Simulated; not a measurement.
# Sc10Re6, r2SCAN: a self-consistent calculation at fixed positions

Program: an electronic-structure code (development build), plane waves with its own PAW datasets. The cell is a known structure type with other elements put in, at an estimated volume. It was generated, and needn't be a real material.

## Input

Lengths are in Å, energies in eV and positions fractional. Keys for the starting density, mixing and convergence are left out.

```yaml
crystal:
  lattice:
    - [7.55048, 0.0, 0.0]
    - [-3.77524, 6.53891, 0.0]
    - [0.0, 0.0, 5.49142]
  atoms:
    - { symbol: Sc, position: [0.3333, 0.6667, 0.0] }
    - { symbol: Sc, position: [0.6666, 0.3333, 0.5] }
    - { symbol: Sc, position: [0.6667, 0.3333, 0.0] }
    - { symbol: Sc, position: [0.3334, 0.6667, 0.5] }
    - { symbol: Re, position: [0.606, 0.0, 0.25] }
    - { symbol: Re, position: [0.606, 0.606, 0.75] }
    - { symbol: Re, position: [0.0, 0.606, 0.25] }
    - { symbol: Re, position: [0.394, 0.0, 0.75] }
    - { symbol: Re, position: [0.394, 0.394, 0.25] }
    - { symbol: Re, position: [0.0, 0.394, 0.75] }
    - { symbol: Sc, position: [0.24, 0.0, 0.25] }
    - { symbol: Sc, position: [0.24, 0.24, 0.75] }
    - { symbol: Sc, position: [0.0, 0.24, 0.25] }
    - { symbol: Sc, position: [0.76, 0.0, 0.75] }
    - { symbol: Sc, position: [0.76, 0.76, 0.25] }
    - { symbol: Sc, position: [0.0, 0.76, 0.75] }
kpoints:
  mp_grid: { grid: [3, 3, 4], shift: [0.0, 0.0, 0.0] }
magnetization:
  spin_polarized: false
scf:
  occupations: { method: fermi_dirac }
  lower_state_search: "off"
hamiltonian:
  pseudopotentials: { kind: paw }
  xc: r2scan
basis:
  ecutwfc: 500
```

## Result

- Free energy: -86687.1427 eV per cell, -5417.9464 eV per atom (its zero depends on the PAW datasets)
- Energy extrapolated to zero smearing: -86686.9742 eV per cell
- Valence electrons: 200
- k-points at the start of the run: 14
- Spin: not polarised

Electrons near each atom are the smooth valence density's integral over a sphere (radii in Å: Sc 1.40, Re 1.40). The spheres may overlap, only waves up to 11 Å⁻¹ are summed, and the values aren't ionic charges.

| Atom | Electrons |
|---|---|
| Sc 1 | 10.15 |
| Sc 2 | 10.15 |
| Sc 3 | 10.15 |
| Sc 4 | 10.15 |
| Re 5 | 13.93 |
| Re 6 | 13.93 |
| Re 7 | 13.93 |
| Re 8 | 13.93 |
| Re 9 | 13.93 |
| Re 10 | 13.93 |
| Sc 11 | 9.89 |
| Sc 12 | 9.89 |
| Sc 13 | 9.89 |
| Sc 14 | 9.89 |
| Sc 15 | 9.89 |
| Sc 16 | 9.89 |

Long-wave Fourier components of the smooth valence density, as its integral over the cell times exp(-iG·r), in electrons:

| h k l | d, Å | Re | Im |
|---|---|---|---|
| 0 1 0 | 6.539 | -12.8 | 0.00 |
| 1 0 0 | 6.539 | -12.8 | 0.00 |
| 1 -1 0 | 6.539 | -12.8 | 0.00 |
| 1 1 0 | 3.775 | -10.3 | 0.00 |
| 1 -2 0 | 3.775 | -10.3 | 0.00 |
| 2 -1 0 | 3.775 | -10.3 | 0.00 |
| 0 2 0 | 3.269 | -0.66 | 0.00 |
| 2 0 0 | 3.269 | -0.64 | 0.00 |
| 2 -2 0 | 3.269 | -0.64 | 0.00 |
| 1 1 1 | 3.111 | 13.7 | 0.00 |
| 1 1 -1 | 3.111 | -13.7 | 0.00 |
| 1 -2 1 | 3.111 | 13.7 | 0.00 |
| 1 -2 -1 | 3.111 | -13.7 | 0.00 |
| 2 -1 1 | 3.111 | -13.7 | 0.00 |

This state isn't known to be the ground state.
